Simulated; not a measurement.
# Cs2MoKF6, a composed functional: a self-consistent calculation at fixed positions

Program: an electronic-structure code (development build), plane waves with its own PAW datasets. The cell is a known structure type with other elements put in, at an estimated volume. It was generated, and needn't be a real material.

## Input

Lengths are in Å, energies in eV and positions fractional. Keys for the starting density, mixing and convergence are left out.

```yaml
crystal:
  lattice:
    - [0.0, 4.51217936, 4.51217936]
    - [4.51217936, 0.0, 4.51217936]
    - [4.51217936, 4.51217936, 0.0]
  atoms:
    - { symbol: Cs, position: [0.25, 0.25, 0.25] }
    - { symbol: Cs, position: [0.75, 0.75, 0.75] }
    - { symbol: Mo, position: [0.0, 0.0, 0.0] }
    - { symbol: K, position: [0.5, 0.5, 0.5] }
    - { symbol: F, position: [0.784, 0.216, 0.216] }
    - { symbol: F, position: [0.216, 0.784, 0.216] }
    - { symbol: F, position: [0.216, 0.784, 0.784] }
    - { symbol: F, position: [0.784, 0.216, 0.784] }
    - { symbol: F, position: [0.216, 0.216, 0.784] }
    - { symbol: F, position: [0.784, 0.784, 0.216] }
kpoints:
  mp_grid: { grid: [4, 4, 4], shift: [0.0, 0.0, 0.0] }
magnetization:
  spin_polarized: false
scf:
  occupations: { method: fermi_dirac }
  lower_state_search: "off"
hamiltonian:
  pseudopotentials: { kind: paw }
  xc: { exchange: { pbe: 0.32, b88: 0.68 }, correlation: pbe }
basis:
  ecutwfc: 420
```

## Result

- Free energy: -22744.1156 eV per cell, -2274.4116 eV per atom (its zero depends on the PAW datasets)
- Energy extrapolated to zero smearing: -22743.9166 eV per cell
- Valence electrons: 83
- k-points at the start of the run: 8
- Spin: not polarised

Electrons near each atom are the smooth valence density's integral over a sphere (radii in Å: Cs 1.40, Mo 1.40, K 1.40, F 0.96). The spheres may overlap, only waves up to 11 Å⁻¹ are summed, and the values aren't ionic charges.

| Atom | Electrons |
|---|---|
| Cs 1 | 6.71 |
| Cs 2 | 6.71 |
| Mo 3 | 13.57 |
| K 4 | 7.91 |
| F 5 | 6.76 |
| F 6 | 6.76 |
| F 7 | 6.76 |
| F 8 | 6.76 |
| F 9 | 6.76 |
| F 10 | 6.76 |

Long-wave Fourier components of the smooth valence density, as its integral over the cell times exp(-iG·r), in electrons:

| h k l | d, Å | Re | Im |
|---|---|---|---|
| 0 0 1 | 5.210 | 12.3 | 0.00 |
| 0 1 0 | 5.210 | 12.3 | 0.00 |
| 1 0 0 | 5.210 | 12.3 | 0.00 |
| 1 1 1 | 5.210 | 12.3 | 0.00 |
| 0 1 1 | 4.512 | 20.3 | 0.00 |
| 1 0 1 | 4.512 | 20.3 | 0.00 |
| 1 1 0 | 4.512 | 20.3 | 0.00 |
| 0 1 -1 | 3.191 | 10.9 | 0.00 |
| 1 0 -1 | 3.191 | 10.9 | 0.00 |
| 1 1 2 | 3.191 | 10.9 | 0.00 |
| 1 -1 0 | 3.191 | 10.9 | 0.00 |
| 1 2 1 | 3.191 | 10.9 | 0.00 |
| 2 1 1 | 3.191 | 10.9 | 0.00 |
| 0 1 2 | 2.721 | 0.52 | 0.00 |

This state isn't known to be the ground state.
